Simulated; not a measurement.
# CuO, PBE +U: a self-consistent calculation at fixed positions

Program: an electronic-structure code (development build), plane waves with its own PAW datasets. The cell is a known structure type with other elements put in, at an estimated volume. It was generated, and needn't be a real material.

## Input

Lengths are in Å, energies in eV and positions fractional. Keys for the starting density, mixing and convergence are left out.

```yaml
crystal:
  lattice:
    - [0.0, 2.07013424, 2.07013424]
    - [2.07013424, 0.0, 2.07013424]
    - [2.07013424, 2.07013424, 0.0]
  atoms:
    - { symbol: Cu, position: [0.0, 0.0, 0.0], spin: 1.0 }
    - { symbol: O, position: [0.5, 0.5, 0.5] }
kpoints:
  mp_grid: { grid: [7, 7, 7], shift: [0.0, 0.0, 0.0] }
magnetization:
  spin_polarized: true
scf:
  occupations: { method: gaussian, width: 0.0298 }
hamiltonian:
  pseudopotentials: { kind: paw }
  xc: pbe
  hubbard:
    sites: [{ species: Cu, l: d, u_eff: 1.32 }]
    projectors: all-electron-ortho-atomic
basis:
  ecutwfc: 420
```

## Result

- Free energy: -7190.5407 eV per cell, -3595.2703 eV per atom (its zero depends on the PAW datasets)
- Energy extrapolated to zero smearing: -7190.5405 eV per cell
- Valence electrons: 25
- k-points at the start of the run: 20
- Spin: collinear
- Total spin moment of the cell: about 0.6 μB

Electrons near each atom are the smooth valence density's integral over a sphere (radii in Å: Cu 1.40, O 0.95). The spheres may overlap, only waves up to 11 Å⁻¹ are summed, and the values aren't ionic charges. The spin moments are the program's own, from other spheres that don't overlap.

| Atom | Electrons | Spin moment, μB |
|---|---|---|
| Cu 1 | 19.00 | 0.35 |
| O 2 | 5.66 | 0.20 |

Eigenvalues of the Hubbard occupation matrices (spin up; spin down):

- Cu 1 3d: 0.94 0.94 1.00 1.00 1.00; 0.79 0.79 1.00 1.00 1.00

Long-wave Fourier components of the smooth valence density, as its integral over the cell times exp(-iG·r), in electrons:

| h k l | d, Å | Re | Im |
|---|---|---|---|
| 0 0 1 | 2.390 | 9.20 | 0.00 |
| 0 1 0 | 2.390 | 9.20 | 0.00 |
| 1 0 0 | 2.390 | 9.20 | 0.00 |
| 1 1 1 | 2.390 | 9.20 | 0.00 |
| 0 1 1 | 2.070 | 14.8 | 0.00 |
| 1 0 1 | 2.070 | 14.8 | 0.00 |
| 1 1 0 | 2.070 | 14.8 | 0.00 |
| 0 1 -1 | 1.464 | 10.1 | 0.00 |
| 1 0 -1 | 1.464 | 10.1 | 0.00 |
| 1 1 2 | 1.464 | 10.1 | 0.00 |
| 1 -1 0 | 1.464 | 10.1 | 0.00 |
| 1 2 1 | 1.464 | 10.1 | 0.00 |
| 2 1 1 | 1.464 | 10.1 | 0.00 |
| 0 1 2 | 1.248 | 5.60 | 0.00 |

This state isn't known to be the ground state.
